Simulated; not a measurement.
# W2O6Na2, r2SCAN: a self-consistent calculation at fixed positions

Program: an electronic-structure code (development build), plane waves with its own PAW datasets. The cell is a known structure type with other elements put in, at an estimated volume. It was generated, and needn't be a real material.

## Input

Lengths are in Å, energies in eV and positions fractional. Keys for the starting density, mixing and convergence are left out.

```yaml
crystal:
  lattice:
    - [3.96481167, 0.0, 0.0]
    - [0.0, 3.96481167, 0.0]
    - [0.0, 0.0, 7.92962334]
  atoms:
    - { symbol: W, position: [0.0, 0.0, 0.0], spin: 1.0 }
    - { symbol: W, position: [0.0, 0.0, 0.5], spin: -1.0 }
    - { symbol: O, position: [0.5, 0.0, 0.0] }
    - { symbol: O, position: [0.5, 0.0, 0.5] }
    - { symbol: O, position: [0.0, 0.5, 0.0] }
    - { symbol: O, position: [0.0, 0.5, 0.5] }
    - { symbol: O, position: [0.0, 0.0, 0.25] }
    - { symbol: O, position: [0.0, 0.0, 0.75] }
    - { symbol: Na, position: [0.5, 0.5, 0.25] }
    - { symbol: Na, position: [0.5, 0.5, 0.75] }
kpoints:
  mp_grid: { grid: [5, 5, 3], shift: [0.0, 0.0, 0.0] }
magnetization:
  spin_polarized: true
scf:
  occupations: { method: fermi_dirac }
hamiltonian:
  pseudopotentials: { kind: paw }
  xc: r2scan
basis:
  ecutwfc: 500
```

## Result

- Free energy: -27190.2033 eV per cell, -2719.0203 eV per atom (its zero depends on the PAW datasets)
- Energy extrapolated to zero smearing: -27190.1576 eV per cell
- Valence electrons: 82
- k-points at the start of the run: 12
- Spin: collinear, with every site's spin moment under 0.01 μB

Electrons near each atom are the smooth valence density's integral over a sphere (radii in Å: W 1.40, O 0.95, Na 1.40). The spheres may overlap, only waves up to 11 Å⁻¹ are summed, and the values aren't ionic charges.

| Atom | Electrons |
|---|---|
| W 1 | 12.97 |
| W 2 | 12.97 |
| O 3 | 5.78 |
| O 4 | 5.78 |
| O 5 | 5.78 |
| O 6 | 5.78 |
| O 7 | 5.78 |
| O 8 | 5.78 |
| Na 9 | 8.19 |
| Na 10 | 8.19 |

Long-wave Fourier components of the smooth valence density, as its integral over the cell times exp(-iG·r), in electrons:

| h k l | d, Å | Re | Im |
|---|---|---|---|
| 0 0 2 | 3.965 | 14.0 | 0.00 |
| 0 1 0 | 3.965 | 14.0 | 0.00 |
| 1 0 0 | 3.965 | 14.0 | 0.00 |
| 0 1 2 | 2.804 | 17.5 | 0.00 |
| 0 1 -2 | 2.804 | 17.5 | 0.00 |
| 1 0 2 | 2.804 | 17.5 | 0.00 |
| 1 0 -2 | 2.804 | 17.5 | 0.00 |
| 1 1 0 | 2.804 | 17.5 | 0.00 |
| 1 -1 0 | 2.804 | 17.5 | 0.00 |
| 1 1 2 | 2.289 | -23.1 | 0.00 |
| 1 1 -2 | 2.289 | -23.1 | 0.00 |
| 1 -1 2 | 2.289 | -23.1 | 0.00 |
| 1 -1 -2 | 2.289 | -23.1 | 0.00 |
| 0 0 4 | 1.982 | 36.3 | 0.00 |

This state isn't known to be the ground state.
